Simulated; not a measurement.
# Fe9Sc3, a composed functional: a self-consistent calculation at fixed positions

Program: an electronic-structure code (development build), plane waves with its own PAW datasets. The cell is a known structure type with other elements put in, then strained and with its atoms displaced. It was generated, and needn't be a real material.

## Input

Lengths are in Å, energies in eV and positions fractional. Keys for the starting density, mixing and convergence are left out.

```yaml
crystal:
  lattice:
    - [4.843224, -0.04622, 0.114505]
    - [-2.46164, 4.288614, 0.049624]
    - [-2.251731, 1.642418, 7.940822]
  atoms:
    - { symbol: Fe, position: [0.488458, 0.510184, 0.513478] }
    - { symbol: Fe, position: [0.643079, 0.479181, 0.208262] }
    - { symbol: Fe, position: [0.574106, 0.942739, 0.226521] }
    - { symbol: Fe, position: [0.074175, 0.448936, 0.22262] }
    - { symbol: Fe, position: [0.412554, 0.599001, 0.774741] }
    - { symbol: Fe, position: [0.932394, 0.583915, 0.792194] }
    - { symbol: Fe, position: [0.412436, 0.100114, 0.732513] }
    - { symbol: Sc, position: [0.043109, 0.055238, 0.971173] }
    - { symbol: Sc, position: [0.178408, 0.886541, 0.415321] }
    - { symbol: Sc, position: [0.896497, 0.180406, 0.558822] }
    - { symbol: Fe, position: [0.36606, 0.70045, 0.978918] }
    - { symbol: Fe, position: [0.683236, 0.316278, 0.010108] }
kpoints:
  mp_grid: { grid: [4, 4, 3], shift: [0.5, 0.0, 0.0] }
magnetization:
  spin_polarized: false
scf:
  occupations: { method: cold, width: 0.0693 }
  lower_state_search: "off"
hamiltonian:
  pseudopotentials: { kind: paw }
  xc:
    exchange: { pbe: { weight: 1.0, kappa: 1.17, mu: 0.2615 } }
    correlation: lda
basis:
  ecutwfc: 420
```

## Result

- Free energy: -47260.7966 eV per cell, -3938.3997 eV per atom (its zero depends on the PAW datasets)
- Energy extrapolated to zero smearing: -47260.7948 eV per cell
- Valence electrons: 177
- k-points at the start of the run: 24
- Spin: not polarised

Electrons near each atom are the smooth valence density's integral over a sphere (radii in Å: Fe 1.40, Sc 1.40). The spheres may overlap, only waves up to 11 Å⁻¹ are summed, and the values aren't ionic charges.

| Atom | Electrons |
|---|---|
| Fe 1 | 15.89 |
| Fe 2 | 16.24 |
| Fe 3 | 16.22 |
| Fe 4 | 16.21 |
| Fe 5 | 16.38 |
| Fe 6 | 16.29 |
| Fe 7 | 16.17 |
| Sc 8 | 9.69 |
| Sc 9 | 9.64 |
| Sc 10 | 9.68 |
| Fe 11 | 16.56 |
| Fe 12 | 16.67 |

Long-wave Fourier components of the smooth valence density, as its integral over the cell times exp(-iG·r), in electrons:

| h k l | d, Å | Re | Im |
|---|---|---|---|
| 0 0 1 | 7.948 | 20.4 | 2.76 |
| 1 -1 -1 | 4.168 | -28.8 | -6.74 |
| 0 1 0 | 4.158 | -30.8 | 1.96 |
| 1 0 0 | 4.155 | -28.9 | -1.30 |
| 0 1 1 | 4.078 | -11.0 | 2.42 |
| 1 -1 0 | 4.020 | -17.3 | 1.05 |
| 0 0 2 | 3.974 | -17.5 | -3.11 |
| 1 0 -1 | 3.859 | -16.9 | 9.11 |
| 1 0 1 | 3.528 | 13.7 | 3.52 |
| 1 -1 -2 | 3.432 | 13.2 | 6.12 |
| 0 1 -1 | 3.386 | -2.00 | 2.33 |
| 0 1 2 | 3.260 | -9.65 | -5.13 |
| 1 -1 1 | 3.197 | -9.21 | 6.20 |
| 1 0 -2 | 3.042 | -10.5 | -9.97 |

This state isn't known to be the ground state.
